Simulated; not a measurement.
# K4Bi2Sb2, PBE: a self-consistent calculation at fixed positions

Program: an electronic-structure code (development build), plane waves with its own PAW datasets. The cell is a known structure type with other elements put in, then strained and with its atoms displaced. It was generated, and needn't be a real material.

## Input

Lengths are in Å, energies in eV and positions fractional. Keys for the starting density, mixing and convergence are left out.

```yaml
crystal:
  lattice:
    - [5.593265, 4.246399, 0.059919]
    - [5.589076, -4.241124, 0.114918]
    - [-0.10517, 0.041664, -6.541132]
  atoms:
    - { symbol: K, position: [0.639045, 0.974116, 0.759136] }
    - { symbol: K, position: [0.287995, 0.026755, 0.288832] }
    - { symbol: K, position: [0.953034, 0.689151, 0.219864] }
    - { symbol: K, position: [0.048848, 0.331307, 0.773028] }
    - { symbol: Bi, position: [0.514433, 0.460795, 0.037519] }
    - { symbol: Bi, position: [0.497063, 0.47246, 0.483259] }
    - { symbol: Sb, position: [0.227622, 0.796623, 0.776859] }
    - { symbol: Sb, position: [0.731437, 0.244731, 0.2504] }
kpoints:
  mp_grid: { grid: [3, 3, 3], shift: [0.0, 0.0, 0.0] }
magnetization:
  spin_polarized: false
scf:
  occupations: { method: fermi_dirac }
  lower_state_search: "off"
hamiltonian:
  pseudopotentials: { kind: paw }
  xc: pbe
basis:
  ecutwfc: 420
```

## Result

- Free energy: -43911.0201 eV per cell, -5488.8775 eV per atom (its zero depends on the PAW datasets)
- Energy extrapolated to zero smearing: -43910.8839 eV per cell
- Valence electrons: 96
- k-points at the start of the run: 14
- Spin: not polarised

Electrons near each atom are the smooth valence density's integral over a sphere (radii in Å: K 1.40, Bi 1.40, Sb 1.40). The spheres may overlap, only waves up to 11 Å⁻¹ are summed, and the values aren't ionic charges.

| Atom | Electrons |
|---|---|
| K 1 | 7.83 |
| K 2 | 7.83 |
| K 3 | 7.82 |
| K 4 | 7.82 |
| Bi 5 | 13.18 |
| Bi 6 | 13.06 |
| Sb 7 | 13.06 |
| Sb 8 | 13.60 |

Long-wave Fourier components of the smooth valence density, as its integral over the cell times exp(-iG·r), in electrons:

| h k l | d, Å | Re | Im |
|---|---|---|---|
| 1 0 0 | 6.764 | -17.6 | -0.88 |
| 0 1 0 | 6.755 | -12.5 | -5.51 |
| 0 0 1 | 6.538 | 3.04 | -4.14 |
| 1 1 0 | 5.589 | 31.0 | 2.92 |
| 0 1 -1 | 4.769 | 13.1 | -4.27 |
| 1 0 -1 | 4.722 | -13.2 | -2.92 |
| 1 0 1 | 4.680 | 18.9 | 5.18 |
| 0 1 1 | 4.630 | -15.2 | 7.95 |
| 1 1 -1 | 4.316 | -2.74 | 8.15 |
| 1 -1 0 | 4.244 | -6.50 | -11.8 |
| 1 1 1 | 4.183 | 3.87 | -5.49 |
| 1 -1 1 | 3.581 | -21.6 | -6.11 |
| 1 -1 -1 | 3.539 | 16.5 | 4.27 |
| 2 1 0 | 3.413 | -34.3 | -4.18 |

This state isn't known to be the ground state.
